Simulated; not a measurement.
# Cr4Sn8, r2SCAN: a self-consistent calculation at fixed positions

Program: an electronic-structure code (development build), plane waves with its own PAW datasets. The cell is strained, with displaced atoms. It was generated, and needn't be a real material.

## Input

Lengths are in Å, energies in eV and positions fractional. Keys for the starting density, mixing and convergence are left out.

```yaml
crystal:
  lattice:
    - [0.013862, 5.35713, 0.101684]
    - [0.156542, -2.505436, 8.985681]
    - [4.631816, 2.690612, 0.134286]
  atoms:
    - { symbol: Cr, position: [0.185489, 0.246741, 0.989887] }
    - { symbol: Cr, position: [0.873736, 0.741976, 0.062929] }
    - { symbol: Cr, position: [0.176854, 0.247867, 0.490518] }
    - { symbol: Cr, position: [0.39696, 0.749592, 0.501686] }
    - { symbol: Sn, position: [0.415524, 0.82465, 0.970616] }
    - { symbol: Sn, position: [0.545003, 0.175461, 0.012259] }
    - { symbol: Sn, position: [0.841655, 0.690698, 0.523151] }
    - { symbol: Sn, position: [0.672264, 0.325512, 0.472171] }
    - { symbol: Sn, position: [0.814572, 0.995457, 0.329178] }
    - { symbol: Sn, position: [0.143682, 0.99722, 0.61041] }
    - { symbol: Sn, position: [0.376888, 0.483868, 0.147771] }
    - { symbol: Sn, position: [0.11832, 0.482771, 0.8139] }
kpoints:
  mp_grid: { grid: [4, 2, 4], shift: [0.0, 0.5, 0.5] }
magnetization:
  spin_polarized: false
scf:
  occupations: { method: fermi_dirac }
  lower_state_search: "off"
hamiltonian:
  pseudopotentials: { kind: paw }
  xc: r2scan
basis:
  ecutwfc: 500
```

## Result

- Free energy: -61832.1030 eV per cell, -5152.6752 eV per atom (its zero depends on the PAW datasets)
- Energy extrapolated to zero smearing: -61831.9352 eV per cell
- Valence electrons: 168
- k-points at the start of the run: 16
- Spin: not polarised

Electrons near each atom are the smooth valence density's integral over a sphere (radii in Å: Cr 1.40, Sn 1.40). The spheres may overlap, only waves up to 11 Å⁻¹ are summed, and the values aren't ionic charges.

| Atom | Electrons |
|---|---|
| Cr 1 | 13.90 |
| Cr 2 | 13.55 |
| Cr 3 | 13.83 |
| Cr 4 | 13.59 |
| Sn 5 | 12.43 |
| Sn 6 | 12.60 |
| Sn 7 | 12.49 |
| Sn 8 | 12.40 |
| Sn 9 | 12.42 |
| Sn 10 | 12.43 |
| Sn 11 | 12.45 |
| Sn 12 | 12.43 |

Long-wave Fourier components of the smooth valence density, as its integral over the cell times exp(-iG·r), in electrons:

| h k l | d, Å | Re | Im |
|---|---|---|---|
| 0 1 0 | 9.027 | 0.96 | -1.60 |
| 0 0 1 | 4.623 | -3.59 | -4.81 |
| 1 0 1 | 4.552 | 7.06 | -0.26 |
| 0 2 0 | 4.514 | -30.8 | 4.85 |
| 1 0 0 | 4.496 | 0.94 | -17.1 |
| 1 -1 0 | 4.464 | 18.2 | 6.41 |
| 1 -1 1 | 4.441 | -0.09 | -8.81 |
| 0 1 1 | 4.176 | -6.49 | -5.51 |
| 0 1 -1 | 4.056 | -4.94 | -0.17 |
| 1 1 1 | 3.770 | -2.75 | 10.7 |
| 1 1 0 | 3.694 | -13.8 | 5.73 |
| 1 -2 0 | 3.641 | 3.84 | 4.09 |
| 1 -2 1 | 3.588 | -9.88 | -1.13 |
| 0 2 1 | 3.289 | -0.64 | 1.14 |

This state isn't known to be the ground state.
